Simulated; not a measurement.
# Th2Te2, PBE with spin-orbit coupling: a self-consistent calculation at fixed positions

Program: an electronic-structure code (development build), plane waves with its own PAW datasets. The cell is a known structure type with other elements put in, at an estimated volume, with no exact symmetry. It was generated, and needn't be a real material.

## Input

Lengths are in Å, energies in eV and positions fractional. Keys for the starting density, mixing and convergence are left out.

```yaml
crystal:
  lattice:
    - [7.49276887, 0.00601079, 0.01231328]
    - [0.00300489, 3.77783293, 0.00903167]
    - [0.00615664, 0.00903167, 3.76861047]
  atoms:
    - { symbol: Th, position: [0.008915, 0.021498, 0.038421] }
    - { symbol: Th, position: [0.473157, 0.042642, 0.998446] }
    - { symbol: Te, position: [0.240896, 0.508286, 0.512115] }
    - { symbol: Te, position: [0.761393, 0.531651, 0.493384] }
kpoints:
  mp_grid: { grid: [3, 5, 5], shift: [0.5, 0.5, 0.0] }
magnetization:
  noncollinear: true
  spin_orbit: true
scf:
  occupations: { method: fermi_dirac }
hamiltonian:
  pseudopotentials: { kind: paw_fr }
  xc: pbe
basis:
  ecutwfc: 420
```

## Result

- Free energy: -40582.9908 eV per cell, -10145.7477 eV per atom (its zero depends on the PAW datasets)
- Energy extrapolated to zero smearing: -40582.9538 eV per cell
- Valence electrons: 56
- k-points at the start of the run: 38
- Spin: spinor wavefunctions, with every site's spin moment under 0.01 μB

Electrons near each atom are the smooth valence density's integral over a sphere (radii in Å: Th 1.40, Te 1.40). The spheres may overlap, only waves up to 11 Å⁻¹ are summed, and the values aren't ionic charges.

| Atom | Electrons |
|---|---|
| Th 1 | 8.66 |
| Th 2 | 8.61 |
| Te 3 | 14.39 |
| Te 4 | 14.27 |

Long-wave Fourier components of the smooth valence density, as its integral over the cell times exp(-iG·r), in electrons:

| h k l | d, Å | Re | Im |
|---|---|---|---|
| 1 0 0 | 7.493 | 2.01 | -2.21 |
| 0 1 0 | 3.778 | -11.0 | 0.49 |
| 0 0 1 | 3.769 | -11.2 | -0.94 |
| 2 0 0 | 3.746 | -11.2 | 1.58 |
| 1 1 0 | 3.375 | -2.89 | -0.12 |
| 1 -1 0 | 3.371 | 0.68 | -1.68 |
| 1 0 1 | 3.371 | -0.22 | -2.30 |
| 1 0 -1 | 3.362 | -2.54 | 0.05 |
| 0 1 1 | 2.674 | 22.2 | -4.21 |
| 2 1 0 | 2.662 | 21.9 | -2.79 |
| 0 1 -1 | 2.662 | 22.1 | -2.27 |
| 2 0 1 | 2.661 | 22.0 | -0.55 |
| 2 -1 0 | 2.658 | 21.8 | 3.54 |
| 2 0 -1 | 2.653 | 21.8 | 1.32 |

This state isn't known to be the ground state.
